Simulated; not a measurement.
# Ti6C4Al2H, PBE: a self-consistent calculation at fixed positions

Program: an electronic-structure code (development build), plane waves with its own PAW datasets. The cell is a crystal's, with a point defect. It was generated, and needn't be a real material.

## Input

Lengths are in Å, energies in eV and positions fractional. Keys for the starting density, mixing and convergence are left out.

```yaml
crystal:
  lattice:
    - [1.554451, 2.681102, 0.001093]
    - [-1.559743, 2.684158, -0.050757]
    - [0.316133, -0.174823, 19.401726]
  atoms:
    - { symbol: Ti, position: [0.979567, 0.007225, 0.006146] }
    - { symbol: Ti, position: [0.994033, 0.979028, 0.496099] }
    - { symbol: C, position: [0.252474, 0.361542, 0.562364] }
    - { symbol: C, position: [0.655875, 0.678274, 0.067896] }
    - { symbol: C, position: [0.358948, 0.382152, 0.92809] }
    - { symbol: C, position: [0.667291, 0.639678, 0.428851] }
    - { symbol: Ti, position: [0.333591, 0.273554, 0.13015] }
    - { symbol: Ti, position: [0.662291, 0.685281, 0.629553] }
    - { symbol: Ti, position: [0.285156, 0.379334, 0.353641] }
    - { symbol: Ti, position: [0.689601, 0.664957, 0.87655] }
    - { symbol: Al, position: [0.04326, 0.933168, 0.246597] }
    - { symbol: Al, position: [0.075935, 0.993114, 0.741502] }
    - { symbol: H, position: [0.740738, 0.649097, 0.270736] }
kpoints:
  mp_grid: { grid: [7, 7, 1], shift: [0.5, 0.0, 0.5] }
magnetization:
  spin_polarized: true
scf:
  occupations: { method: methfessel_paxton, width: 0.1661 }
hamiltonian:
  pseudopotentials: { kind: paw }
  xc: pbe
total_charge: -1
basis:
  ecutwfc: 420
```

## Result

- Free energy: -17087.0975 eV per cell, -1314.3921 eV per atom (its zero depends on the PAW datasets)
- Energy extrapolated to zero smearing: -17087.0986 eV per cell
- Valence electrons: 96
- k-points at the start of the run: 25
- Spin: collinear, with every site's spin moment under 0.01 μB

Electrons near each atom are the smooth valence density's integral over a sphere (radii in Å: Ti 1.40, C 1.06, Al 1.40, H 0.66). The spheres may overlap, only waves up to 11 Å⁻¹ are summed, and the values aren't ionic charges.

| Atom | Electrons |
|---|---|
| Ti 1 | 11.38 |
| Ti 2 | 11.36 |
| C 3 | 3.88 |
| C 4 | 3.98 |
| C 5 | 3.96 |
| C 6 | 3.76 |
| Ti 7 | 11.29 |
| Ti 8 | 11.16 |
| Ti 9 | 11.09 |
| Ti 10 | 11.38 |
| Al 11 | 2.53 |
| Al 12 | 2.06 |
| H 13 | 0.70 |

Long-wave Fourier components of the smooth valence density, as its integral over the cell times exp(-iG·r), in electrons:

| h k l | d, Å | Re | Im |
|---|---|---|---|
| 0 0 1 | 19.391 | 0.95 | -2.99 |
| 0 0 2 | 9.696 | 22.3 | -0.44 |
| 0 0 3 | 6.464 | 2.58 | 2.56 |
| 0 0 4 | 4.848 | -16.1 | -2.79 |
| 0 0 5 | 3.878 | -6.61 | -0.29 |
| 0 0 6 | 3.232 | 12.5 | 0.57 |
| 0 0 7 | 2.770 | -1.90 | -8.51 |
| 0 1 0 | 2.694 | -3.58 | 2.41 |
| 1 0 0 | 2.691 | -0.49 | 0.88 |
| 0 1 -1 | 2.682 | 15.4 | -2.53 |
| 1 1 0 | 2.682 | -6.67 | 0.10 |
| 1 0 1 | 2.672 | -16.1 | 0.73 |
| 1 1 -1 | 2.664 | -12.4 | -1.40 |
| 1 0 -1 | 2.658 | 11.7 | 2.29 |

This state isn't known to be the ground state.
